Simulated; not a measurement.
# HfGe6Fe6, PBE: a self-consistent calculation at fixed positions

Program: an electronic-structure code (development build), plane waves with its own PAW datasets. The cell matches entry 1008888 of the Crystallography Open Database, at 1.022 times its volume per atom.

## Input

Lengths are in Å, energies in eV and positions fractional. Keys for the starting density, mixing and convergence are left out.

```yaml
crystal:
  lattice:
    - [2.526132, 4.375386, 0.0]
    - [-2.526132, 4.375386, 0.0]
    - [0.0, 0.0, 8.096113]
  atoms:
    - { symbol: Hf, position: [0.0, 0.0, 0.0] }
    - { symbol: Ge, position: [0.3333, 0.3334, 0.5] }
    - { symbol: Ge, position: [0.6666, 0.6667, 0.5] }
    - { symbol: Ge, position: [0.3333, 0.3334, 0.0] }
    - { symbol: Ge, position: [0.6666, 0.6667, 0.0] }
    - { symbol: Ge, position: [0.0, 0.0, 0.345] }
    - { symbol: Ge, position: [0.0, 0.0, 0.655] }
    - { symbol: Fe, position: [0.5, 0.5, 0.2489] }
    - { symbol: Fe, position: [0.5, 0.0, 0.2489] }
    - { symbol: Fe, position: [0.0, 0.5, 0.2489] }
    - { symbol: Fe, position: [0.0, 0.5, 0.7511] }
    - { symbol: Fe, position: [0.5, 0.0, 0.7511] }
    - { symbol: Fe, position: [0.5, 0.5, 0.7511] }
kpoints:
  mp_grid: { grid: [4, 4, 3], shift: [0.0, 0.0, 0.0] }
magnetization:
  spin_polarized: false
scf:
  occupations: { method: fermi_dirac }
  lower_state_search: "off"
hamiltonian:
  pseudopotentials: { kind: paw }
  xc: pbe
basis:
  ecutwfc: 420
```

## Result

- Free energy: -68376.1650 eV per cell, -5259.7050 eV per atom (its zero depends on the PAW datasets)
- Energy extrapolated to zero smearing: -68375.7944 eV per cell
- Valence electrons: 206
- k-points at the start of the run: 14
- Spin: not polarised

Electrons near each atom are the smooth valence density's integral over a sphere (radii in Å: Hf 1.40, Ge 1.40, Fe 1.40). The spheres may overlap, only waves up to 11 Å⁻¹ are summed, and the values aren't ionic charges.

| Atom | Electrons |
|---|---|
| Hf 1 | 23.88 |
| Ge 2 | 13.26 |
| Ge 3 | 13.26 |
| Ge 4 | 13.39 |
| Ge 5 | 13.39 |
| Ge 6 | 13.15 |
| Ge 7 | 13.15 |
| Fe 8 | 16.11 |
| Fe 9 | 16.11 |
| Fe 10 | 16.11 |
| Fe 11 | 16.11 |
| Fe 12 | 16.11 |
| Fe 13 | 16.11 |

Long-wave Fourier components of the smooth valence density, as its integral over the cell times exp(-iG·r), in electrons:

| h k l | d, Å | Re | Im |
|---|---|---|---|
| 0 0 1 | 8.096 | 10.2 | 0.00 |
| 0 1 0 | 4.375 | -6.05 | 0.01 |
| 1 0 0 | 4.375 | -6.05 | -0.01 |
| 1 1 0 | 4.375 | -6.04 | 0.00 |
| 0 0 2 | 4.048 | -22.4 | 0.00 |
| 0 1 1 | 3.849 | 7.44 | 0.00 |
| 0 1 -1 | 3.849 | 7.44 | 0.00 |
| 1 0 1 | 3.849 | 7.44 | 0.00 |
| 1 0 -1 | 3.849 | 7.44 | 0.00 |
| 1 1 1 | 3.849 | 7.44 | 0.00 |
| 1 1 -1 | 3.849 | 7.44 | 0.00 |
| 0 1 2 | 2.971 | 13.8 | 0.01 |
| 0 1 -2 | 2.971 | 13.8 | 0.01 |
| 1 0 2 | 2.971 | 13.8 | -0.01 |

This state isn't known to be the ground state.
